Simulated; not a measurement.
# La6W6, LDA: a self-consistent calculation at fixed positions

Program: an electronic-structure code (development build), plane waves with its own PAW datasets. The cell is a known structure type with other elements put in, at an estimated volume. It was generated, and needn't be a real material.

## Input

Lengths are in Å, energies in eV and positions fractional. Keys for the starting density, mixing and convergence are left out.

```yaml
crystal:
  lattice:
    - [4.02002944, 6.96774809, 0.0]
    - [-8.04603196, 0.0, 0.0]
    - [0.0, 0.0, 7.17291291]
  atoms:
    - { symbol: La, position: [0.3333, 0.33298, 0.53133] }
    - { symbol: La, position: [0.00029, 0.33325, 0.03133] }
    - { symbol: La, position: [0.99971, 0.66675, 0.53133] }
    - { symbol: La, position: [0.33288, 0.99967, 0.03133] }
    - { symbol: La, position: [0.66712, 0.00033, 0.53133] }
    - { symbol: La, position: [0.6667, 0.66702, 0.03134] }
    - { symbol: W, position: [0.99938, 0.66633, 0.92227] }
    - { symbol: W, position: [0.33303, 0.99944, 0.42225] }
    - { symbol: W, position: [0.66697, 0.00056, 0.92225] }
    - { symbol: W, position: [0.66639, 0.66701, 0.42226] }
    - { symbol: W, position: [0.33361, 0.33299, 0.92226] }
    - { symbol: W, position: [0.00062, 0.33367, 0.42227] }
kpoints:
  mp_grid: { grid: [3, 3, 3], shift: [0.0, 0.0, 0.5] }
magnetization:
  spin_polarized: false
scf:
  occupations: { method: fermi_dirac }
  lower_state_search: "off"
hamiltonian:
  pseudopotentials: { kind: paw }
  xc: lda
basis:
  ecutwfc: 420
```

## Result

- Free energy: -97204.2289 eV per cell, -8100.3524 eV per atom (its zero depends on the PAW datasets)
- Energy extrapolated to zero smearing: -97203.6940 eV per cell
- Valence electrons: 150
- k-points at the start of the run: 10
- Spin: not polarised

Electrons near each atom are the smooth valence density's integral over a sphere (radii in Å: La 1.40, W 1.40). The spheres may overlap, only waves up to 11 Å⁻¹ are summed, and the values aren't ionic charges.

| Atom | Electrons |
|---|---|
| La 1 | 8.55 |
| La 2 | 8.55 |
| La 3 | 8.55 |
| La 4 | 8.55 |
| La 5 | 8.55 |
| La 6 | 8.55 |
| W 7 | 12.45 |
| W 8 | 12.45 |
| W 9 | 12.45 |
| W 10 | 12.45 |
| W 11 | 12.45 |
| W 12 | 12.45 |

Long-wave Fourier components of the smooth valence density, as its integral over the cell times exp(-iG·r), in electrons:

| h k l | d, Å | Re | Im |
|---|---|---|---|
| 0 1 0 | 6.969 | 0.04 | 0.00 |
| 1 0 0 | 6.968 | 0.05 | 0.00 |
| 1 -1 0 | 6.967 | 0.05 | 0.00 |
| 0 1 1 | 4.998 | 0.07 | -0.07 |
| 0 1 -1 | 4.998 | -0.07 | -0.07 |
| 1 0 1 | 4.998 | -0.07 | 0.07 |
| 1 0 -1 | 4.998 | 0.07 | 0.07 |
| 1 -1 1 | 4.997 | 0.06 | -0.07 |
| 1 -1 -1 | 4.997 | -0.06 | -0.07 |
| 1 1 0 | 4.024 | -46.8 | 0.00 |
| 1 -2 0 | 4.023 | -46.8 | 0.00 |
| 2 -1 0 | 4.022 | -46.8 | 0.00 |
| 0 0 2 | 3.587 | 58.5 | 31.7 |
| 1 1 1 | 3.509 | -26.1 | 13.5 |

This state isn't known to be the ground state.
